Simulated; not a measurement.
# MgI2, a composed functional: a self-consistent calculation at fixed positions

Program: an electronic-structure code (development build), plane waves with its own PAW datasets. The cell is strained, with displaced atoms. It was generated, and needn't be a real material.

## Input

Lengths are in Å, energies in eV and positions fractional. Keys for the starting density, mixing and convergence are left out.

```yaml
crystal:
  lattice:
    - [4.21677, -0.002874, -0.077409]
    - [-2.110874, 3.526619, 0.04089]
    - [-0.12864, 0.004195, 6.79278]
  atoms:
    - { symbol: Mg, position: [0.008994, 0.002227, 0.995868] }
    - { symbol: I, position: [0.348053, 0.672163, 0.244556] }
    - { symbol: I, position: [0.670355, 0.345916, 0.750083] }
kpoints:
  mp_grid: { grid: [3, 3, 2], shift: [0, 0, 0] }
magnetization:
  spin_polarized: false
scf:
  occupations: { method: gaussian, width: 0.0242 }
hamiltonian:
  pseudopotentials: { kind: paw }
  xc: { exchange: pbe, correlation: pbe, exx: { coeff: 0.123 } }
basis:
  ecutwfc: 420
```

## Result

The hybrid ran on the mesh above. Its free energy and density were then corrected to a 5×5×3 mesh, by adding the change that a PBE run showed between the two meshes.

- Free energy: -16956.8332 eV per cell, -5652.2777 eV per atom (its zero depends on the PAW datasets)
- Valence electrons: 44
- k-points at the start of the run: 10
- Spin: not polarised

Electrons near each atom are the smooth valence density's integral over a sphere (radii in Å: Mg 1.40, I 1.40). The spheres may overlap, only waves up to 11 Å⁻¹ are summed, and the values aren't ionic charges.

| Atom | Electrons |
|---|---|
| Mg 1 | 8.80 |
| I 2 | 15.14 |
| I 3 | 15.15 |

Long-wave Fourier components of the smooth valence density, as its integral over the cell times exp(-iG·r), in electrons:

| h k l | d, Å | Re | Im |
|---|---|---|---|
| 0 0 1 | 6.789 | 9.52 | 0.24 |
| 1 -1 0 | 3.620 | -2.97 | -0.31 |
| 1 0 0 | 3.615 | -4.80 | 0.29 |
| 0 1 0 | 3.525 | -4.43 | 0.57 |
| 0 0 2 | 3.395 | -14.9 | -0.37 |
| 1 -1 -1 | 3.238 | -12.2 | -0.15 |
| 1 0 -1 | 3.233 | 25.2 | -1.94 |
| 1 -1 1 | 3.152 | 25.8 | 0.17 |
| 1 0 1 | 3.150 | -11.0 | 0.52 |
| 0 1 1 | 3.130 | 24.8 | -0.62 |
| 0 1 -1 | 3.127 | -11.0 | 1.05 |
| 1 -1 -2 | 2.517 | 13.5 | -0.86 |
| 1 0 -2 | 2.514 | 16.0 | -1.58 |
| 0 1 2 | 2.447 | 15.5 | 0.04 |

This state isn't known to be the ground state.
